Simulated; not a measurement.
# V2O6Y2, PBE: a self-consistent calculation at fixed positions

Program: an electronic-structure code (development build), plane waves with its own PAW datasets. The cell is a known structure type with other elements put in, at an estimated volume. It was generated, and needn't be a real material.

## Input

Lengths are in Å, energies in eV and positions fractional. Keys for the starting density, mixing and convergence are left out.

```yaml
crystal:
  lattice:
    - [0.0, 4.09722848, 4.09722848]
    - [4.09722848, 0.0, 4.09722848]
    - [4.09722848, 4.09722848, 0.0]
  atoms:
    - { symbol: V, position: [0.0, 0.0, 0.0], spin: 2.0 }
    - { symbol: V, position: [0.5, 0.5, 0.5], spin: -2.0 }
    - { symbol: O, position: [0.75, 0.25, 0.25] }
    - { symbol: O, position: [0.25, 0.75, 0.75] }
    - { symbol: O, position: [0.25, 0.75, 0.25] }
    - { symbol: O, position: [0.75, 0.25, 0.75] }
    - { symbol: O, position: [0.25, 0.25, 0.75] }
    - { symbol: O, position: [0.75, 0.75, 0.25] }
    - { symbol: "Y", position: [0.25, 0.25, 0.25] }
    - { symbol: "Y", position: [0.75, 0.75, 0.75] }
kpoints:
  mp_grid: { grid: [4, 4, 4], shift: [0.0, 0.0, 0.0] }
magnetization:
  spin_polarized: true
scf:
  occupations: { method: fermi_dirac, width: 0.0125 }
hamiltonian:
  pseudopotentials: { kind: paw }
  xc: pbe
basis:
  ecutwfc: 420
```

## Result

- Free energy: -16936.2697 eV per cell, -1693.6270 eV per atom (its zero depends on the PAW datasets)
- Energy extrapolated to zero smearing: -16936.2680 eV per cell
- Valence electrons: 84
- k-points at the start of the run: 8
- Spin: collinear
- Total spin moment of the cell: about 0.0 μB

Electrons near each atom are the smooth valence density's integral over a sphere (radii in Å: V 1.40, O 0.95, Y 1.40). The spheres may overlap, only waves up to 11 Å⁻¹ are summed, and the values aren't ionic charges. The spin moments are the program's own, from other spheres that don't overlap.

| Atom | Electrons | Spin moment, μB |
|---|---|---|
| V 1 | 12.59 | 1.32 |
| V 2 | 12.59 | -1.32 |
| O 3 | 5.61 | 0.00 |
| O 4 | 5.61 | 0.00 |
| O 5 | 5.61 | 0.00 |
| O 6 | 5.61 | 0.00 |
| O 7 | 5.61 | 0.00 |
| O 8 | 5.61 | 0.00 |
| Y 9 | 8.46 | 0.00 |
| Y 10 | 8.46 | 0.00 |

Long-wave Fourier components of the smooth valence density, as the integral over the cell of the density times exp(-iG·r), in electrons:

| h k l | d, Å | Re | Im |
|---|---|---|---|
| 0 1 1 | 4.097 | 16.6 | 0.00 |
| 1 0 1 | 4.097 | 16.6 | 0.00 |
| 1 1 0 | 4.097 | 16.6 | 0.00 |
| 0 1 -1 | 2.897 | 17.2 | 0.00 |
| 1 0 -1 | 2.897 | 17.2 | 0.00 |
| 1 1 2 | 2.897 | 17.2 | 0.00 |
| 1 2 1 | 2.897 | 17.2 | 0.00 |
| 1 -1 0 | 2.897 | 17.2 | 0.00 |
| 2 1 1 | 2.897 | 17.2 | 0.00 |
| 0 0 2 | 2.365 | -16.1 | 0.00 |
| 0 2 0 | 2.365 | -16.1 | 0.00 |
| 2 0 0 | 2.365 | -16.1 | 0.00 |
| 2 2 2 | 2.365 | -16.1 | 0.00 |
| 0 2 2 | 2.049 | 36.2 | 0.00 |

This state isn't known to be the ground state.
